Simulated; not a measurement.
# B2Sn2O10Ca2, r2SCAN: a self-consistent calculation at fixed positions

Program: an electronic-structure code (development build), plane waves with its own PAW datasets. The cell is a known structure type with other elements put in, then strained and with its atoms displaced. It was generated, and needn't be a real material.

## Input

Lengths are in Å, energies in eV and positions fractional. Keys for the starting density, mixing and convergence are left out.

```yaml
crystal:
  lattice:
    - [-6.937853, -0.021538, 0.150767]
    - [-1.362723, -4.193892, 2.985382]
    - [-1.335892, 4.208653, 3.018478]
  atoms:
    - { symbol: B, position: [0.252515, 0.807282, 0.172335] }
    - { symbol: B, position: [0.747525, 0.190965, 0.824302] }
    - { symbol: Sn, position: [0.497109, 0.501777, 0.503693] }
    - { symbol: Sn, position: [0.995198, 0.501959, 0.499374] }
    - { symbol: O, position: [0.251618, 0.415576, 0.588814] }
    - { symbol: O, position: [0.753166, 0.585596, 0.416087] }
    - { symbol: O, position: [0.086718, 0.103944, 0.242419] }
    - { symbol: O, position: [0.41387, 0.751902, 0.888156] }
    - { symbol: O, position: [0.907216, 0.897229, 0.759838] }
    - { symbol: O, position: [0.586576, 0.239922, 0.096962] }
    - { symbol: O, position: [0.629115, 0.179679, 0.605216] }
    - { symbol: O, position: [0.871213, 0.39688, 0.816152] }
    - { symbol: O, position: [0.376603, 0.812509, 0.393005] }
    - { symbol: O, position: [0.130759, 0.596511, 0.17953] }
    - { symbol: Ca, position: [0.75346, 0.835347, 0.158202] }
    - { symbol: Ca, position: [0.248573, 0.160923, 0.844189] }
kpoints:
  mp_grid: { grid: [3, 4, 4], shift: [0.0, 0.0, 0.0] }
magnetization:
  spin_polarized: false
scf:
  occupations: { method: fermi_dirac, width: 0.0129 }
  lower_state_search: "off"
hamiltonian:
  pseudopotentials: { kind: paw }
  xc: r2scan
basis:
  ecutwfc: 500
```

## Result

- Free energy: -21726.0616 eV per cell, -1357.8789 eV per atom (its zero depends on the PAW datasets)
- Energy extrapolated to zero smearing: -21726.0550 eV per cell
- Valence electrons: 114
- k-points at the start of the run: 26
- Spin: not polarised

Electrons near each atom are the smooth valence density's integral over a sphere (radii in Å: B 1.15, Sn 1.40, O 0.95, Ca 1.40). The spheres may overlap, only waves up to 11 Å⁻¹ are summed, and the values aren't ionic charges.

| Atom | Electrons |
|---|---|
| B 1 | 3.83 |
| B 2 | 4.09 |
| Sn 3 | 13.42 |
| Sn 4 | 13.45 |
| O 5 | 5.92 |
| O 6 | 5.97 |
| O 7 | 5.77 |
| O 8 | 5.82 |
| O 9 | 5.78 |
| O 10 | 5.79 |
| O 11 | 5.79 |
| O 12 | 5.84 |
| O 13 | 5.80 |
| O 14 | 5.83 |
| Ca 15 | 8.69 |
| Ca 16 | 8.70 |

Long-wave Fourier components of the smooth valence density, as its integral over the cell times exp(-iG·r), in electrons:

| h k l | d, Å | Re | Im |
|---|---|---|---|
| 1 0 0 | 6.266 | -0.07 | 0.43 |
| 0 0 1 | 4.871 | -15.6 | 0.73 |
| 0 1 0 | 4.834 | -17.0 | 0.30 |
| 1 1 0 | 4.722 | -3.18 | 0.11 |
| 1 0 1 | 4.720 | 2.75 | -1.10 |
| 0 1 -1 | 4.201 | 11.8 | -0.45 |
| 1 1 -1 | 3.504 | 0.57 | -0.11 |
| 1 -1 1 | 3.475 | -0.25 | -0.19 |
| 1 0 -1 | 3.327 | 1.78 | 0.30 |
| 1 -1 0 | 3.303 | -1.11 | 0.66 |
| 1 1 1 | 3.287 | -0.18 | 1.02 |
| 2 1 0 | 3.197 | -28.9 | -0.99 |
| 2 0 1 | 3.185 | -28.6 | -1.42 |
| 2 0 0 | 3.133 | 0.75 | 1.40 |

This state isn't known to be the ground state.
